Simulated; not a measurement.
# SGd, a composed functional: a self-consistent calculation at fixed positions

Program: an electronic-structure code (development build), plane waves with its own PAW datasets. The cell is a known structure type with other elements put in, at an estimated volume. It was generated, and needn't be a real material.

## Input

Lengths are in Å, energies in eV and positions fractional. Keys for the starting density, mixing and convergence are left out.

```yaml
crystal:
  lattice:
    - [0.0, 2.789576, 2.789576]
    - [2.789576, 0.0, 2.789576]
    - [2.789576, 2.789576, 0.0]
  atoms:
    - { symbol: S, position: [0.5, 0.5, 0.5] }
    - { symbol: Gd, position: [0.0, 0.0, 0.0] }
kpoints:
  mp_grid: { grid: [3, 3, 3], shift: [0, 0, 0] }
magnetization:
  spin_polarized: false
scf:
  occupations: { method: fermi_dirac }
hamiltonian:
  pseudopotentials: { kind: paw }
  xc: { exchange: pbe, correlation: pbe, exx: { coeff: 0.335 } }
basis:
  ecutwfc: 420
```

## Result

The hybrid ran on the mesh above. Its free energy and density were then corrected to a 6×6×6 mesh, by adding the change that a PBE run showed between the two meshes.

- Free energy: -10231.1683 eV per cell, -5115.5842 eV per atom (its zero depends on the PAW datasets)
- Valence electrons: 24
- Spin: not polarised

Electrons near each atom are the smooth valence density's integral over a sphere (radii in Å: S 1.32, Gd 1.40). The spheres may overlap, only waves up to 11 Å⁻¹ are summed, and the values aren't ionic charges.

| Atom | Electrons |
|---|---|
| S 1 | 5.57 |
| Gd 2 | 16.02 |

Long-wave Fourier components of the smooth valence density, as its integral over the cell times exp(-iG·r), in electrons:

| h k l | d, Å | Re | Im |
|---|---|---|---|
| 0 1 0 | 3.221 | 8.26 | 0.00 |
| 1 0 0 | 3.221 | 8.26 | 0.00 |
| 1 1 1 | 3.221 | 8.26 | 0.00 |
| 0 0 1 | 3.221 | 8.26 | 0.00 |
| 0 1 1 | 2.790 | 12.4 | 0.00 |
| 1 0 1 | 2.790 | 12.4 | 0.00 |
| 1 1 0 | 2.790 | 12.4 | 0.00 |
| 1 -1 0 | 1.972 | 7.33 | 0.00 |
| 0 1 -1 | 1.972 | 7.33 | 0.00 |
| 1 0 -1 | 1.972 | 7.33 | 0.00 |
| 1 2 1 | 1.972 | 7.33 | 0.00 |
| 2 1 1 | 1.972 | 7.33 | 0.00 |
| 1 1 2 | 1.972 | 7.33 | 0.00 |
| 0 2 1 | 1.682 | 4.77 | 0.00 |

A later search on this cell and these settings reached a lower state, so the state above isn't the ground state.
